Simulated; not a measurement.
# Ni5Sr, a composed functional +U: a self-consistent calculation at fixed positions

Program: an electronic-structure code (development build), plane waves with its own PAW datasets. The cell is a known structure type with other elements put in, then strained and with its atoms displaced. It was generated, and needn't be a real material.

## Input

Lengths are in Å, energies in eV and positions fractional. Keys for the starting density, mixing and convergence are left out.

```yaml
crystal:
  lattice:
    - [4.956525, 0.027731, 0.028666]
    - [-2.454247, 4.286652, -0.000159]
    - [0.023179, 0.013234, 4.057739]
  atoms:
    - { symbol: Ni, position: [0.487544, 0.985967, 0.491314] }
    - { symbol: Ni, position: [0.48279, 0.497513, 0.484952] }
    - { symbol: Ni, position: [0.999704, 0.490895, 0.50279] }
    - { symbol: Ni, position: [0.354151, 0.682948, 0.979518] }
    - { symbol: Ni, position: [0.661621, 0.314023, 0.01136] }
    - { symbol: Sr, position: [0.993842, 0.007849, 0.007057] }
kpoints:
  mp_grid: { grid: [4, 4, 5], shift: [0.0, 0.0, 0.5] }
magnetization:
  spin_polarized: false
scf:
  occupations: { method: fermi_dirac }
  lower_state_search: "off"
hamiltonian:
  pseudopotentials: { kind: paw }
  xc: { exchange: { b88: 0.52, rpbe: 0.48 }, correlation: lyp }
  hubbard:
    projectors: all-electron-ortho-atomic
    sites: [{ species: Ni, l: d, u_eff: 6.94 }]
basis:
  ecutwfc: 420
```

## Result

- Free energy: -32773.3337 eV per cell, -5462.2223 eV per atom (its zero depends on the PAW datasets)
- Energy extrapolated to zero smearing: -32773.2648 eV per cell
- Valence electrons: 100
- k-points at the start of the run: 42
- Spin: not polarised

Electrons near each atom are the smooth valence density's integral over a sphere (radii in Å: Ni 1.38, Sr 1.40). The spheres may overlap, only waves up to 11 Å⁻¹ are summed, and the values aren't ionic charges.

| Atom | Electrons |
|---|---|
| Ni 1 | 17.90 |
| Ni 2 | 17.85 |
| Ni 3 | 17.83 |
| Ni 4 | 17.85 |
| Ni 5 | 17.82 |
| Sr 6 | 8.18 |

Eigenvalues of the Hubbard occupation matrices (for one spin):

- Ni 1 3d: 0.77 0.94 0.94 0.95 0.97
- Ni 2 3d: 0.76 0.94 0.95 0.95 0.97
- Ni 3 3d: 0.75 0.94 0.95 0.95 0.97
- Ni 4 3d: 0.87 0.91 0.93 0.96 0.96
- Ni 5 3d: 0.88 0.89 0.93 0.96 0.96

Long-wave Fourier components of the smooth valence density, as its integral over the cell times exp(-iG·r), in electrons:

| h k l | d, Å | Re | Im |
|---|---|---|---|
| 1 0 0 | 4.315 | -26.8 | -1.75 |
| 0 1 0 | 4.300 | -21.7 | -0.21 |
| 1 -1 0 | 4.274 | -25.6 | 4.01 |
| 0 0 1 | 4.058 | -9.14 | -1.43 |
| 1 0 1 | 2.976 | 4.65 | 5.04 |
| 0 1 1 | 2.961 | 4.86 | -0.84 |
| 1 -1 1 | 2.952 | 1.76 | -2.22 |
| 0 1 -1 | 2.942 | 9.73 | -0.38 |
| 1 0 -1 | 2.937 | 0.51 | 2.00 |
| 1 -1 -1 | 2.933 | 6.15 | 0.27 |
| 1 1 0 | 2.494 | 15.5 | -2.28 |
| 2 -1 0 | 2.478 | 15.9 | -3.21 |
| 1 -2 0 | 2.470 | 15.5 | -2.33 |
| 2 0 0 | 2.158 | 28.1 | 5.17 |

This state isn't known to be the ground state.
